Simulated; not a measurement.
# SrAs3ReRh6, a composed functional: a self-consistent calculation at fixed positions

Program: an electronic-structure code (development build), plane waves with its own PAW datasets. The cell is a crystal's, with a point defect. It was generated, and needn't be a real material.

## Input

Lengths are in Å, energies in eV and positions fractional. Keys for the starting density, mixing and convergence are left out.

```yaml
crystal:
  lattice:
    - [6.946747, -0.000212, 0.000161]
    - [-3.473557, 6.017003, -0.000321]
    - [8.5e-05, -0.000147, 3.681598]
  atoms:
    - { symbol: Sr, position: [0.991783, 0.99735, 0.015041] }
    - { symbol: As, position: [0.788875, 0.176094, 0.526454] }
    - { symbol: As, position: [0.382559, 0.180689, 0.497033] }
    - { symbol: Re, position: [0.80947, 0.609733, 0.486818] }
    - { symbol: Rh, position: [0.537925, 0.466928, 0.005712] }
    - { symbol: Rh, position: [0.937693, 0.457988, 0.000244] }
    - { symbol: Rh, position: [0.532908, 0.074066, 0.988801] }
    - { symbol: As, position: [0.353323, 0.666662, 0.012912] }
    - { symbol: Rh, position: [0.19523, 0.794595, 0.491111] }
    - { symbol: Rh, position: [0.576284, 0.786507, 0.486194] }
    - { symbol: Rh, position: [0.203503, 0.387099, 0.506656] }
kpoints:
  mp_grid: { grid: [3, 3, 5], shift: [0.0, 0.0, 0.0] }
magnetization:
  spin_polarized: false
scf:
  occupations: { method: fermi_dirac }
  lower_state_search: "off"
hamiltonian:
  pseudopotentials: { kind: paw }
  xc:
    exchange: { pbe: { weight: 1.0, kappa: 1.058, mu: 0.2456 } }
    correlation: lyp
basis:
  ecutwfc: 420
```

## Result

- Free energy: -67615.0366 eV per cell, -6146.8215 eV per atom (its zero depends on the PAW datasets)
- Energy extrapolated to zero smearing: -67614.9292 eV per cell
- Valence electrons: 172
- k-points at the start of the run: 23
- Spin: not polarised

Electrons near each atom are the smooth valence density's integral over a sphere (radii in Å: Sr 1.40, As 1.40, Re 1.40, Rh 1.40). The spheres may overlap, only waves up to 11 Å⁻¹ are summed, and the values aren't ionic charges.

| Atom | Electrons |
|---|---|
| Sr 1 | 8.41 |
| As 2 | 14.86 |
| As 3 | 14.93 |
| Re 4 | 14.22 |
| Rh 5 | 16.92 |
| Rh 6 | 16.78 |
| Rh 7 | 16.89 |
| As 8 | 15.27 |
| Rh 9 | 16.88 |
| Rh 10 | 17.06 |
| Rh 11 | 16.76 |

Long-wave Fourier components of the smooth valence density, as its integral over the cell times exp(-iG·r), in electrons:

| h k l | d, Å | Re | Im |
|---|---|---|---|
| 0 1 0 | 6.017 | -16.5 | 1.28 |
| 1 -1 0 | 6.016 | -17.6 | 3.68 |
| 1 0 0 | 6.016 | -21.3 | -3.62 |
| 0 0 1 | 3.682 | -15.3 | -1.49 |
| 1 -2 0 | 3.474 | -5.85 | -2.21 |
| 1 1 0 | 3.474 | -4.24 | -1.03 |
| 2 -1 0 | 3.473 | -6.49 | -5.04 |
| 0 1 -1 | 3.140 | -16.2 | -3.97 |
| 1 -1 1 | 3.140 | -8.26 | -4.84 |
| 0 1 1 | 3.140 | -6.80 | -0.86 |
| 1 0 1 | 3.140 | -9.43 | 7.00 |
| 1 0 -1 | 3.140 | -6.40 | 5.56 |
| 1 -1 -1 | 3.140 | -6.22 | -0.04 |
| 0 2 0 | 3.008 | -2.95 | -10.1 |

This state isn't known to be the ground state.
